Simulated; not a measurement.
# In7Ca3B2, PBE: a self-consistent calculation at fixed positions

Program: an electronic-structure code (development build), plane waves with its own PAW datasets. The cell is a known structure type with other elements put in, then strained and with its atoms displaced. It was generated, and needn't be a real material.

## Input

Lengths are in Å, energies in eV and positions fractional. Keys for the starting density, mixing and convergence are left out.

```yaml
crystal:
  lattice:
    - [6.16393, -0.007898, -0.007746]
    - [-3.088805, 5.318563, 0.014717]
    - [-3.094976, 1.792834, 8.546105]
  atoms:
    - { symbol: In, position: [0.018894, 0.998556, 0.006926] }
    - { symbol: Ca, position: [0.500322, 0.554176, 0.467513] }
    - { symbol: In, position: [0.959865, 0.065494, 0.308952] }
    - { symbol: In, position: [0.955767, 0.600532, 0.308114] }
    - { symbol: In, position: [0.456896, 0.081133, 0.279657] }
    - { symbol: In, position: [0.074677, 0.925041, 0.706362] }
    - { symbol: In, position: [0.606197, 0.939653, 0.694134] }
    - { symbol: In, position: [0.091011, 0.478168, 0.706895] }
    - { symbol: B, position: [0.129347, 0.818944, 0.49161] }
    - { symbol: B, position: [0.84221, 0.211195, 0.509872] }
    - { symbol: Ca, position: [0.348311, 0.631458, 0.059376] }
    - { symbol: Ca, position: [0.666033, 0.351522, 0.921427] }
kpoints:
  mp_grid: { grid: [4, 4, 2], shift: [0.5, 0.0, 0.0] }
magnetization:
  spin_polarized: false
scf:
  occupations: { method: fermi_dirac }
  lower_state_search: "off"
hamiltonian:
  pseudopotentials: { kind: paw }
  xc: pbe
basis:
  ecutwfc: 420
```

## Result

- Free energy: -44945.0997 eV per cell, -3745.4250 eV per atom (its zero depends on the PAW datasets)
- Energy extrapolated to zero smearing: -44945.0144 eV per cell
- Valence electrons: 127
- k-points at the start of the run: 16
- Spin: not polarised

Electrons near each atom are the smooth valence density's integral over a sphere (radii in Å: In 1.40, Ca 1.40, B 1.15). The spheres may overlap, only waves up to 11 Å⁻¹ are summed, and the values aren't ionic charges.

| Atom | Electrons |
|---|---|
| In 1 | 11.48 |
| Ca 2 | 8.42 |
| In 3 | 11.61 |
| In 4 | 11.69 |
| In 5 | 11.50 |
| In 6 | 11.54 |
| In 7 | 11.56 |
| In 8 | 11.61 |
| B 9 | 2.74 |
| B 10 | 2.55 |
| Ca 11 | 8.40 |
| Ca 12 | 8.37 |

Long-wave Fourier components of the smooth valence density, as its integral over the cell times exp(-iG·r), in electrons:

| h k l | d, Å | Re | Im |
|---|---|---|---|
| 0 0 1 | 8.539 | -7.38 | -1.15 |
| 1 -1 -1 | 5.230 | 14.1 | 0.60 |
| 1 0 0 | 5.215 | 17.4 | -1.89 |
| 0 1 0 | 5.199 | 14.0 | 6.15 |
| 1 -1 0 | 4.920 | -2.01 | -0.47 |
| 1 0 -1 | 4.918 | -0.51 | -4.05 |
| 0 1 1 | 4.916 | -2.29 | -5.55 |
| 0 0 2 | 4.269 | -18.0 | 3.32 |
| 1 -1 -2 | 4.109 | 3.64 | 1.32 |
| 1 0 1 | 4.095 | 0.80 | -0.62 |
| 0 1 -1 | 4.082 | 5.64 | -2.96 |
| 0 1 2 | 3.696 | -3.88 | -4.36 |
| 1 0 -2 | 3.693 | -0.73 | -0.94 |
| 1 -1 1 | 3.688 | -4.38 | -6.03 |

This state isn't known to be the ground state.
